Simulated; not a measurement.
# Gd3NIn, BLYP +U: a self-consistent calculation at fixed positions

Program: an electronic-structure code (development build), plane waves with its own PAW datasets. The cell is strained, with displaced atoms. It was generated, and needn't be a real material.

## Input

Lengths are in Å, energies in eV and positions fractional. Keys for the starting density, mixing and convergence are left out.

```yaml
crystal:
  lattice:
    - [4.800439, 0.009704, 0.006548]
    - [0.009704, 4.82433, 0.003073]
    - [0.006548, 0.003073, 4.816932]
  symmetry: { detect: false, time_reversal: true }
  atoms:
    - { symbol: Gd, position: [0.492224, 0.486137, 0.942253] }
    - { symbol: Gd, position: [0.013889, 0.55446, 0.456605] }
    - { symbol: Gd, position: [0.492435, 0.996161, 0.521976] }
    - { symbol: "N", position: [0.511883, 0.47676, 0.481102] }
    - { symbol: In, position: [0.001345, 0.026231, 0.986263] }
kpoints:
  mp_grid: { grid: [4, 4, 4], shift: [0.5, 0.5, 0.5] }
magnetization:
  spin_polarized: false
scf:
  occupations: { method: fermi_dirac, width: 0.0136 }
hamiltonian:
  pseudopotentials: { kind: paw }
  xc: blyp
  hubbard:
    projectors: all-electron-ortho-atomic
    sites: [{ species: In, l: d, u_eff: 3.47 }]
basis:
  ecutwfc: 420
```

## Result

- Free energy: -34042.8654 eV per cell, -6808.5731 eV per atom (its zero depends on the PAW datasets)
- Energy extrapolated to zero smearing: -34042.8597 eV per cell
- Valence electrons: 72
- k-points at the start of the run: 32
- Spin: not polarised

Electrons near each atom are the smooth valence density's integral over a sphere (radii in Å: Gd 1.40, N 1.02, In 1.40). The spheres may overlap, only waves up to 11 Å⁻¹ are summed, and the values aren't ionic charges.

| Atom | Electrons |
|---|---|
| Gd 1 | 16.04 |
| Gd 2 | 15.98 |
| Gd 3 | 16.02 |
| N 4 | 4.91 |
| In 5 | 11.64 |

Eigenvalues of the Hubbard occupation matrices (for one spin):

- In 5 4d: 1.00 1.00 1.00 1.00 1.00

Long-wave Fourier components of the smooth valence density, as its integral over the cell times exp(-iG·r), in electrons:

| h k l | d, Å | Re | Im |
|---|---|---|---|
| 0 1 0 | 4.824 | -7.44 | 1.50 |
| 0 0 1 | 4.817 | -8.49 | 3.57 |
| 1 0 0 | 4.800 | -8.21 | -2.35 |
| 0 1 1 | 3.411 | 1.71 | -4.23 |
| 1 1 0 | 3.410 | 1.51 | 4.40 |
| 0 1 -1 | 3.406 | -1.11 | -7.37 |
| 1 0 1 | 3.405 | 1.78 | -7.03 |
| 1 -1 0 | 3.396 | 0.87 | -3.18 |
| 1 0 -1 | 3.396 | 1.69 | 8.30 |
| 1 1 1 | 2.787 | 32.0 | 1.29 |
| 1 1 -1 | 2.779 | 30.2 | -8.19 |
| 1 -1 1 | 2.777 | 31.1 | 9.00 |
| 1 -1 -1 | 2.774 | 32.5 | -0.87 |
| 0 2 0 | 2.412 | 31.9 | -4.60 |

This state isn't known to be the ground state.
